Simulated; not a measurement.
# Ti2S4Li2, r2SCAN: a self-consistent calculation at fixed positions

Program: an electronic-structure code (development build), plane waves with its own PAW datasets. The cell is a known structure type with other elements put in, at an estimated volume. It was generated, and needn't be a real material. It carries a charge of -1 e.

## Input

Lengths are in Å, energies in eV and positions fractional. Keys for the starting density, mixing and convergence are left out.

```yaml
crystal:
  lattice:
    - [1.59335925, 2.7597787, 0.0]
    - [-3.1867185, 5.5195574, 0.0]
    - [0.0, -1.83984982, 6.67312947]
  atoms:
    - { symbol: Ti, position: [0.0, 0.0, 0.0] }
    - { symbol: Ti, position: [0.0, 0.5, 0.0] }
    - { symbol: S, position: [0.61, 0.305, 0.83] }
    - { symbol: S, position: [0.61, 0.805, 0.83] }
    - { symbol: Li, position: [0.83, 0.415, 0.49] }
    - { symbol: Li, position: [0.83, 0.915, 0.49] }
    - { symbol: S, position: [0.4, 0.2, 0.2] }
    - { symbol: S, position: [0.4, 0.7, 0.2] }
kpoints:
  mp_grid: { grid: [7, 4, 3], shift: [0.5, 0.5, 0.5] }
magnetization:
  spin_polarized: true
scf:
  occupations: { method: fermi_dirac }
hamiltonian:
  pseudopotentials: { kind: paw }
  xc: r2scan
total_charge: -1
basis:
  ecutwfc: 500
```

## Result

- Free energy: -9039.3567 eV per cell, -1129.9196 eV per atom (its zero depends on the PAW datasets)
- Energy extrapolated to zero smearing: -9039.2910 eV per cell
- Valence electrons: 55
- k-points at the start of the run: 42
- Spin: collinear, with every site's spin moment under 0.01 μB

Electrons near each atom are the smooth valence density's integral over a sphere (radii in Å: Ti 1.40, S 1.32, Li 1.40). The spheres may overlap, only waves up to 11 Å⁻¹ are summed, and the values aren't ionic charges.

| Atom | Electrons |
|---|---|
| Ti 1 | 12.32 |
| Ti 2 | 12.32 |
| S 3 | 6.00 |
| S 4 | 6.00 |
| Li 5 | 2.58 |
| Li 6 | 2.58 |
| S 7 | 5.83 |
| S 8 | 5.83 |

Long-wave Fourier components of the smooth valence density, as the integral over the cell of the density times exp(-iG·r), in electrons:

| h k l | d, Å | Re | Im |
|---|---|---|---|
| 0 0 1 | 6.673 | 24.4 | -1.10 |
| 0 0 2 | 3.337 | 11.0 | 2.16 |
| 0 2 0 | 2.734 | 8.11 | 3.31 |
| 1 0 0 | 2.734 | 8.11 | 3.30 |
| 1 2 -1 | 2.734 | 8.10 | -3.30 |
| 1 0 -1 | 2.660 | 13.8 | -2.76 |
| 1 2 0 | 2.660 | 13.8 | 2.76 |
| 0 2 -1 | 2.660 | 13.8 | -2.77 |
| 0 2 1 | 2.417 | 4.93 | -2.22 |
| 1 0 1 | 2.417 | 4.93 | -2.21 |
| 1 2 -2 | 2.417 | 4.92 | 2.21 |
| 1 2 1 | 2.272 | 18.5 | -3.45 |
| 1 0 -2 | 2.272 | 18.5 | 3.45 |
| 0 2 -2 | 2.272 | 18.5 | 3.45 |

This state isn't known to be the ground state.
